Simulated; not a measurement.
# Rb4P6, PBE: a self-consistent calculation at fixed positions

Program: an electronic-structure code (development build), plane waves with its own PAW datasets. The cell matches entry 1539581 of the Crystallography Open Database, at 1.009 times its volume per atom.

## Input

Lengths are in Å, energies in eV and positions fractional. Keys for the starting density, mixing and convergence are left out.

```yaml
crystal:
  lattice:
    - [-4.835018, 0.0, 4.518568]
    - [4.835018, 0.0, 4.518568]
    - [0.0, 7.336529, 4.518568]
  atoms:
    - { symbol: Rb, position: [0.718, 0.282, 0.0] }
    - { symbol: Rb, position: [0.282, 0.718, 0.0] }
    - { symbol: Rb, position: [0.75, 0.25, 0.5] }
    - { symbol: Rb, position: [0.25, 0.75, 0.5] }
    - { symbol: P, position: [0.1333, 0.1333, 0.147] }
    - { symbol: P, position: [0.2803, 0.2803, 0.853] }
    - { symbol: P, position: [0.8667, 0.8667, 0.853] }
    - { symbol: P, position: [0.7197, 0.7197, 0.147] }
    - { symbol: P, position: [0.8519, 0.8519, 0.2962] }
    - { symbol: P, position: [0.1481, 0.1481, 0.7038] }
kpoints:
  mp_grid: { grid: [3, 3, 3], shift: [0.5, 0.5, 0.5] }
magnetization:
  spin_polarized: false
scf:
  occupations: { method: fermi_dirac }
  lower_state_search: "off"
hamiltonian:
  pseudopotentials: { kind: paw }
  xc: pbe
basis:
  ecutwfc: 420
```

## Result

- Free energy: -17608.0668 eV per cell, -1760.8067 eV per atom (its zero depends on the PAW datasets)
- Energy extrapolated to zero smearing: -17608.0653 eV per cell
- Valence electrons: 66
- k-points at the start of the run: 8
- Spin: not polarised

Electrons near each atom are the smooth valence density's integral over a sphere (radii in Å: Rb 1.40, P 1.39). The spheres may overlap, only waves up to 11 Å⁻¹ are summed, and the values aren't ionic charges.

| Atom | Electrons |
|---|---|
| Rb 1 | 7.47 |
| Rb 2 | 7.47 |
| Rb 3 | 7.46 |
| Rb 4 | 7.46 |
| P 5 | 4.71 |
| P 6 | 4.71 |
| P 7 | 4.71 |
| P 8 | 4.71 |
| P 9 | 4.69 |
| P 10 | 4.69 |

Long-wave Fourier components of the smooth valence density, as its integral over the cell times exp(-iG·r), in electrons:

| h k l | d, Å | Re | Im |
|---|---|---|---|
| 0 0 1 | 7.337 | 7.94 | 0.00 |
| 0 1 0 | 6.021 | 5.68 | 0.00 |
| 0 1 1 | 6.021 | 5.68 | 0.00 |
| 1 0 0 | 6.021 | 5.68 | 0.00 |
| 1 0 1 | 6.021 | 5.68 | 0.00 |
| 1 -1 0 | 4.835 | -3.97 | 0.00 |
| 1 1 1 | 4.519 | -4.84 | 0.00 |
| 1 -1 1 | 4.037 | 5.96 | 0.00 |
| 1 -1 -1 | 4.037 | 5.96 | 0.00 |
| 0 1 2 | 3.930 | -6.96 | 0.00 |
| 0 1 -1 | 3.930 | -6.96 | 0.00 |
| 1 0 2 | 3.930 | -6.96 | 0.00 |
| 1 0 -1 | 3.930 | -6.96 | 0.00 |
| 1 1 0 | 3.847 | 14.1 | 0.00 |

This state isn't known to be the ground state.
